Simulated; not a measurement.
# CuC2N2S2, LDA with spin-orbit coupling: a self-consistent calculation at fixed positions

Program: an electronic-structure code (development build), plane waves with its own PAW datasets. The cell is a known structure type with other elements put in, at an estimated volume. It was generated, and needn't be a real material.

## Input

Lengths are in Å, energies in eV and positions fractional. Keys for the starting density, mixing and convergence are left out.

```yaml
crystal:
  lattice:
    - [0.0, 3.72185116, 0.0]
    - [5.28638183, -1.86092608, 0.0]
    - [1.59173309, 0.0, -5.92469625]
  atoms:
    - { symbol: Cu, position: [0.0, 0.0, 0.0], spin: 1, spin_axis: [0.0, 1.0, 0.0] }
    - { symbol: C, position: [0.75861, 0.51722, 0.778] }
    - { symbol: C, position: [0.24139, 0.48278, 0.222] }
    - { symbol: "N", position: [0.85963, 0.71926, 0.82342] }
    - { symbol: "N", position: [0.14037, 0.28074, 0.17658] }
    - { symbol: S, position: [0.6103, 0.2206, 0.7332] }
    - { symbol: S, position: [0.3897, 0.7794, 0.2668] }
kpoints:
  mp_grid: { grid: [5, 4, 3], shift: [0.0, 0.5, 0.0] }
magnetization:
  noncollinear: true
  spin_orbit: true
scf:
  occupations: { method: fermi_dirac }
hamiltonian:
  pseudopotentials: { kind: paw_fr }
  xc: lda
basis:
  ecutwfc: 420
```

## Result

- Free energy: -9525.8931 eV per cell, -1360.8419 eV per atom (its zero depends on the PAW datasets)
- Energy extrapolated to zero smearing: -9525.8215 eV per cell
- Valence electrons: 49
- k-points at the start of the run: 30
- Spin: spinor wavefunctions
- Total spin moment of the cell: about (0.0, 0.5, 0.0) μB

Electrons near each atom are the smooth valence density's integral over a sphere (radii in Å: Cu 1.40, C 1.06, N 1.02, S 1.32). The spheres may overlap, only waves up to 11 Å⁻¹ are summed, and the values aren't ionic charges. The spin moments are the program's own, under a smooth weight round each atom that overlaps its neighbours', so an atom can show some of a neighbour's spin and they needn't add up to the total.

| Atom | Electrons | Spin moment (x, y, z), μB |
|---|---|---|
| Cu 1 | 18.56 | 0.00, 0.23, 0.00 |
| C 2 | 4.79 | 0.00, 0.02, 0.00 |
| C 3 | 4.79 | 0.00, 0.02, 0.00 |
| N 4 | 5.28 | 0.00, 0.04, 0.00 |
| N 5 | 5.28 | 0.00, 0.04, 0.00 |
| S 6 | 5.56 | 0.00, 0.06, 0.00 |
| S 7 | 5.56 | 0.00, 0.06, 0.00 |

Long-wave Fourier components of the smooth valence density, as the integral over the cell of the density times exp(-iG·r), in electrons:

| h k l | d, Å | Re | Im |
|---|---|---|---|
| 0 0 1 | 5.925 | 21.7 | 0.00 |
| 0 1 0 | 5.105 | 10.7 | 0.00 |
| 0 1 1 | 4.486 | 14.6 | 0.00 |
| 1 0 0 | 3.497 | 15.6 | 0.00 |
| 1 -1 0 | 3.497 | 15.6 | 0.00 |
| 0 1 -1 | 3.450 | 14.6 | 0.00 |
| 1 0 1 | 3.136 | 4.37 | 0.00 |
| 1 -1 -1 | 3.136 | 4.37 | 0.00 |
| 0 0 2 | 2.962 | 1.57 | 0.00 |
| 0 1 2 | 2.911 | 12.0 | 0.00 |
| 1 0 -1 | 2.901 | 28.2 | 0.00 |
| 1 -1 1 | 2.901 | 28.2 | 0.00 |
| 0 2 1 | 2.603 | 16.4 | 0.00 |
| 0 2 0 | 2.553 | 7.91 | 0.00 |

This state isn't known to be the ground state.
